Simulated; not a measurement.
# Os4U2, r2SCAN: a self-consistent calculation at fixed positions

Program: an electronic-structure code (development build), plane waves with its own PAW datasets. The cell matches entry 1541227 of the Crystallography Open Database, at 1.014 times its volume per atom.

## Input

Lengths are in Å, energies in eV and positions fractional. Keys for the starting density, mixing and convergence are left out.

```yaml
crystal:
  lattice:
    - [0.0, 3.77437, 3.77437]
    - [3.77437, 0.0, 3.77437]
    - [3.77437, 3.77437, 0.0]
  atoms:
    - { symbol: Os, position: [0.625, 0.625, 0.625] }
    - { symbol: Os, position: [0.125, 0.625, 0.625] }
    - { symbol: Os, position: [0.625, 0.625, 0.125] }
    - { symbol: Os, position: [0.625, 0.125, 0.625] }
    - { symbol: U, position: [0.0, 0.0, 0.0] }
    - { symbol: U, position: [0.25, 0.25, 0.25] }
kpoints:
  mp_grid: { grid: [4, 4, 4], shift: [0.0, 0.0, 0.0] }
magnetization:
  spin_polarized: false
scf:
  occupations: { method: fermi_dirac }
  lower_state_search: standard
hamiltonian:
  pseudopotentials: { kind: paw }
  xc: r2scan
basis:
  ecutwfc: 500
```

## Result

- Free energy: -73789.0068 eV per cell, -12298.1678 eV per atom (its zero depends on the PAW datasets)
- Energy extrapolated to zero smearing: -73788.7719 eV per cell
- Valence electrons: 92
- k-points at the start of the run: 8
- Spin: not polarised

Electrons near each atom are the smooth valence density's integral over a sphere (radii in Å: Os 1.40, U 1.40). The spheres may overlap, only waves up to 11 Å⁻¹ are summed, and the values aren't ionic charges.

| Atom | Electrons |
|---|---|
| Os 1 | 15.10 |
| Os 2 | 15.10 |
| Os 3 | 15.10 |
| Os 4 | 15.10 |
| U 5 | 10.95 |
| U 6 | 10.95 |

Long-wave Fourier components of the smooth valence density, as the integral over the cell of the density times exp(-iG·r), in electrons:

| h k l | d, Å | Re | Im |
|---|---|---|---|
| 0 0 1 | 4.358 | -8.40 | 8.40 |
| 0 1 0 | 4.358 | -8.40 | 8.40 |
| 1 0 0 | 4.358 | -8.40 | 8.40 |
| 1 1 1 | 4.358 | -8.40 | -8.40 |
| 0 1 -1 | 2.669 | 8.46 | 0.00 |
| 1 0 -1 | 2.669 | 8.46 | 0.00 |
| 1 1 2 | 2.669 | 8.46 | 0.00 |
| 1 2 1 | 2.669 | 8.46 | 0.00 |
| 1 -1 0 | 2.669 | 8.46 | 0.00 |
| 2 1 1 | 2.669 | 8.46 | 0.00 |
| 1 2 2 | 2.276 | 11.9 | -11.9 |
| 1 -1 1 | 2.276 | 11.9 | -11.9 |
| 1 -1 -1 | 2.276 | 11.9 | 11.9 |
| 2 1 2 | 2.276 | 11.9 | -11.9 |

This state isn't known to be the ground state.
